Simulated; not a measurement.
# Br4Zn8N4, PBE: a self-consistent calculation at fixed positions

Program: an electronic-structure code (development build), plane waves with its own PAW datasets. The cell matches entry 4003882 of the Crystallography Open Database, at 1.028 times its volume per atom.

## Input

Lengths are in Å, energies in eV and positions fractional. Keys for the starting density, mixing and convergence are left out.

```yaml
crystal:
  lattice:
    - [6.278899, 0.0, 0.0]
    - [0.0, 7.719958, 0.0]
    - [0.0, 0.0, 6.149728]
  atoms:
    - { symbol: Br, position: [0.41911, 0.37961, 0.37573] }
    - { symbol: Br, position: [0.58089, 0.62039, 0.87573] }
    - { symbol: Br, position: [0.08089, 0.87961, 0.87573] }
    - { symbol: Br, position: [0.91911, 0.12039, 0.37573] }
    - { symbol: Zn, position: [0.63142, 0.68223, 0.344] }
    - { symbol: Zn, position: [0.36858, 0.31777, 0.844] }
    - { symbol: Zn, position: [0.86858, 0.18223, 0.844] }
    - { symbol: Zn, position: [0.13142, 0.81777, 0.344] }
    - { symbol: Zn, position: [0.482, 0.96882, 0.6555] }
    - { symbol: Zn, position: [0.518, 0.03118, 0.1555] }
    - { symbol: Zn, position: [0.018, 0.46882, 0.1555] }
    - { symbol: Zn, position: [0.982, 0.53118, 0.6555] }
    - { symbol: "N", position: [0.432, 0.8735, 0.3745] }
    - { symbol: "N", position: [0.568, 0.1265, 0.8745] }
    - { symbol: "N", position: [0.068, 0.3735, 0.8745] }
    - { symbol: "N", position: [0.932, 0.6265, 0.3745] }
kpoints:
  mp_grid: { grid: [3, 3, 3], shift: [0.0, 0.0, 0.5] }
magnetization:
  spin_polarized: false
scf:
  occupations: { method: gaussian, width: 0.059 }
  lower_state_search: "off"
hamiltonian:
  pseudopotentials: { kind: paw }
  xc: pbe
basis:
  ecutwfc: 420
```

## Result

- Free energy: -39226.9452 eV per cell, -2451.6841 eV per atom (its zero depends on the PAW datasets)
- Energy extrapolated to zero smearing: -39226.9452 eV per cell
- Valence electrons: 144
- k-points at the start of the run: 8
- Spin: not polarised

Electrons near each atom are the smooth valence density's integral over a sphere (radii in Å: Br 1.40, Zn 1.40, N 1.02). The spheres may overlap, only waves up to 11 Å⁻¹ are summed, and the values aren't ionic charges.

| Atom | Electrons |
|---|---|
| Br 1 | 6.07 |
| Br 2 | 6.07 |
| Br 3 | 6.07 |
| Br 4 | 6.07 |
| Zn 5 | 11.50 |
| Zn 6 | 11.50 |
| Zn 7 | 11.50 |
| Zn 8 | 11.50 |
| Zn 9 | 11.63 |
| Zn 10 | 11.63 |
| Zn 11 | 11.63 |
| Zn 12 | 11.63 |
| N 13 | 4.93 |
| N 14 | 4.93 |
| N 15 | 4.93 |
| N 16 | 4.93 |

Long-wave Fourier components of the smooth valence density, as its integral over the cell times exp(-iG·r), in electrons:

| h k l | d, Å | Re | Im |
|---|---|---|---|
| 1 1 0 | 4.871 | -26.7 | 0.00 |
| 1 -1 0 | 4.871 | -26.7 | 0.00 |
| 0 1 1 | 4.810 | 23.4 | -24.1 |
| 0 1 -1 | 4.810 | -23.4 | -24.1 |
| 0 2 0 | 3.860 | 10.6 | 0.00 |
| 1 1 1 | 3.818 | -5.30 | 7.85 |
| 1 1 -1 | 3.818 | 5.30 | 7.85 |
| 1 -1 1 | 3.818 | -5.30 | 7.85 |
| 1 -1 -1 | 3.818 | 5.30 | 7.85 |
| 1 2 0 | 3.288 | 33.7 | 0.00 |
| 1 -2 0 | 3.288 | -33.7 | 0.00 |
| 2 0 0 | 3.139 | 46.7 | 0.00 |
| 0 0 2 | 3.075 | -25.5 | 26.4 |
| 2 1 0 | 2.908 | 27.4 | 0.00 |

This state isn't known to be the ground state.
